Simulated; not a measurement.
# Lu2Si2O7, PBE: a self-consistent calculation at fixed positions

Program: an electronic-structure code (development build), plane waves with its own PAW datasets. The cell is disordered. It was generated, and needn't be a real material.

## Input

Lengths are in Å, energies in eV and positions fractional. Keys for the starting density, mixing and convergence are left out.

```yaml
crystal:
  lattice:
    - [5.147871, -0.190931, 0.581597]
    - [-0.434569, 5.518513, -0.42501]
    - [1.247504, -1.083823, 5.239647]
  atoms:
    - { symbol: Lu, position: [0.3114, 0.019001, 0.860824] }
    - { symbol: Lu, position: [0.056707, 0.293471, 0.51799] }
    - { symbol: Si, position: [0.724287, 0.938897, 0.073406] }
    - { symbol: Si, position: [0.650116, 0.441233, 0.037289] }
    - { symbol: O, position: [0.745617, 0.892419, 0.45274] }
    - { symbol: O, position: [0.313538, 0.742723, 0.395657] }
    - { symbol: O, position: [0.083094, 0.800022, 0.242039] }
    - { symbol: O, position: [0.629833, 0.573308, 0.435274] }
    - { symbol: O, position: [0.890989, 0.748974, 0.668644] }
    - { symbol: O, position: [0.576411, 0.191527, 0.449495] }
    - { symbol: O, position: [0.403182, 0.543482, 0.753386] }
kpoints:
  mp_grid: { grid: [4, 4, 4], shift: [0.5, 0.5, 0.0] }
magnetization:
  spin_polarized: false
scf:
  occupations: { method: fermi_dirac }
  lower_state_search: "off"
hamiltonian:
  pseudopotentials: { kind: paw }
  xc: pbe
basis:
  ecutwfc: 420
```

## Result

- Free energy: -34691.2982 eV per cell, -3153.7544 eV per atom (its zero depends on the PAW datasets)
- Energy extrapolated to zero smearing: -34691.1976 eV per cell
- Valence electrons: 100
- k-points at the start of the run: 32
- Spin: not polarised

Electrons near each atom are the smooth valence density's integral over a sphere (radii in Å: Lu 1.40, Si 1.40, O 0.95). The spheres may overlap, only waves up to 11 Å⁻¹ are summed, and the values aren't ionic charges.

| Atom | Electrons |
|---|---|
| Lu 1 | 22.76 |
| Lu 2 | 22.62 |
| Si 3 | 3.23 |
| Si 4 | 3.03 |
| O 5 | 5.43 |
| O 6 | 5.38 |
| O 7 | 5.38 |
| O 8 | 5.40 |
| O 9 | 5.46 |
| O 10 | 5.51 |
| O 11 | 5.40 |

Long-wave Fourier components of the smooth valence density, as the integral over the cell of the density times exp(-iG·r), in electrons:

| h k l | d, Å | Re | Im |
|---|---|---|---|
| 0 1 0 | 5.316 | 13.0 | -5.04 |
| 0 0 1 | 4.986 | -24.3 | 13.2 |
| 1 0 0 | 4.874 | 3.73 | -18.2 |
| 0 1 -1 | 4.234 | 10.3 | 2.89 |
| 1 0 1 | 4.227 | -2.88 | -14.5 |
| 1 -1 1 | 3.797 | 2.42 | -25.9 |
| 1 -1 0 | 3.644 | 1.62 | -3.23 |
| 1 1 0 | 3.543 | -11.2 | -20.0 |
| 0 1 1 | 3.237 | 20.7 | 16.7 |
| 1 0 -1 | 3.033 | -26.6 | -6.06 |
| 1 1 1 | 2.970 | 15.9 | -10.6 |
| 1 1 -1 | 2.812 | -6.77 | 11.4 |
| 0 2 0 | 2.658 | -4.64 | 3.08 |
| 0 2 -1 | 2.653 | 23.7 | -22.9 |

This state isn't known to be the ground state.
